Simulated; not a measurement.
# LaBAlRu2, a composed functional: a self-consistent calculation at fixed positions

Program: an electronic-structure code (development build), plane waves with its own PAW datasets. The cell is a crystal's, with a point defect. It was generated, and needn't be a real material.

## Input

Lengths are in Å, energies in eV and positions fractional. Keys for the starting density, mixing and convergence are left out.

```yaml
crystal:
  lattice:
    - [4.125017, 0.023235, 0.053499]
    - [0.023235, 4.126986, 0.067195]
    - [0.071933, 0.090349, 5.833452]
  atoms:
    - { symbol: La, position: [0.978008, 0.017281, 0.490538] }
    - { symbol: B, position: [0.00741, 0.985179, 0.988959] }
    - { symbol: Al, position: [0.518019, 0.49153, 0.246283] }
    - { symbol: Ru, position: [0.969257, 0.46688, 0.005822] }
    - { symbol: Ru, position: [0.498044, 0.982771, 0.997597] }
kpoints:
  mp_grid: { grid: [5, 4, 3], shift: [0.5, 0.0, 0.0] }
magnetization:
  spin_polarized: false
scf:
  occupations: { method: gaussian, width: 0.0457 }
  lower_state_search: "off"
hamiltonian:
  pseudopotentials: { kind: paw }
  xc: { exchange: b88, correlation: lyp }
basis:
  ecutwfc: 420
```

## Result

- Free energy: -18751.7596 eV per cell, -3750.3519 eV per atom (its zero depends on the PAW datasets)
- Energy extrapolated to zero smearing: -18751.7553 eV per cell
- Valence electrons: 49
- k-points at the start of the run: 31
- Spin: not polarised

Electrons near each atom are the smooth valence density's integral over a sphere (radii in Å: La 1.40, B 1.15, Al 1.40, Ru 1.40). The spheres may overlap, only waves up to 11 Å⁻¹ are summed, and the values aren't ionic charges.

| Atom | Electrons |
|---|---|
| La 1 | 8.18 |
| B 2 | 3.30 |
| Al 3 | 2.55 |
| Ru 4 | 15.43 |
| Ru 5 | 15.38 |

Long-wave Fourier components of the smooth valence density, as its integral over the cell times exp(-iG·r), in electrons:

| h k l | d, Å | Re | Im |
|---|---|---|---|
| 0 0 1 | 5.830 | 22.3 | -2.64 |
| 0 1 0 | 4.125 | 6.92 | -1.79 |
| 1 0 0 | 4.124 | 6.49 | 3.10 |
| 0 1 1 | 3.419 | -3.24 | 0.82 |
| 1 0 1 | 3.407 | -3.10 | 1.26 |
| 1 0 -1 | 3.328 | -3.47 | 1.15 |
| 0 1 -1 | 3.318 | -2.66 | -1.49 |
| 1 1 0 | 2.932 | -12.3 | -4.78 |
| 0 0 2 | 2.915 | 23.2 | 0.15 |
| 1 -1 0 | 2.901 | -13.2 | 1.68 |
| 1 1 1 | 2.663 | -18.7 | -4.57 |
| 1 -1 -1 | 2.602 | -18.5 | 0.02 |
| 1 -1 1 | 2.592 | -18.5 | 0.08 |
| 1 1 -1 | 2.578 | -17.5 | -4.32 |

This state isn't known to be the ground state.
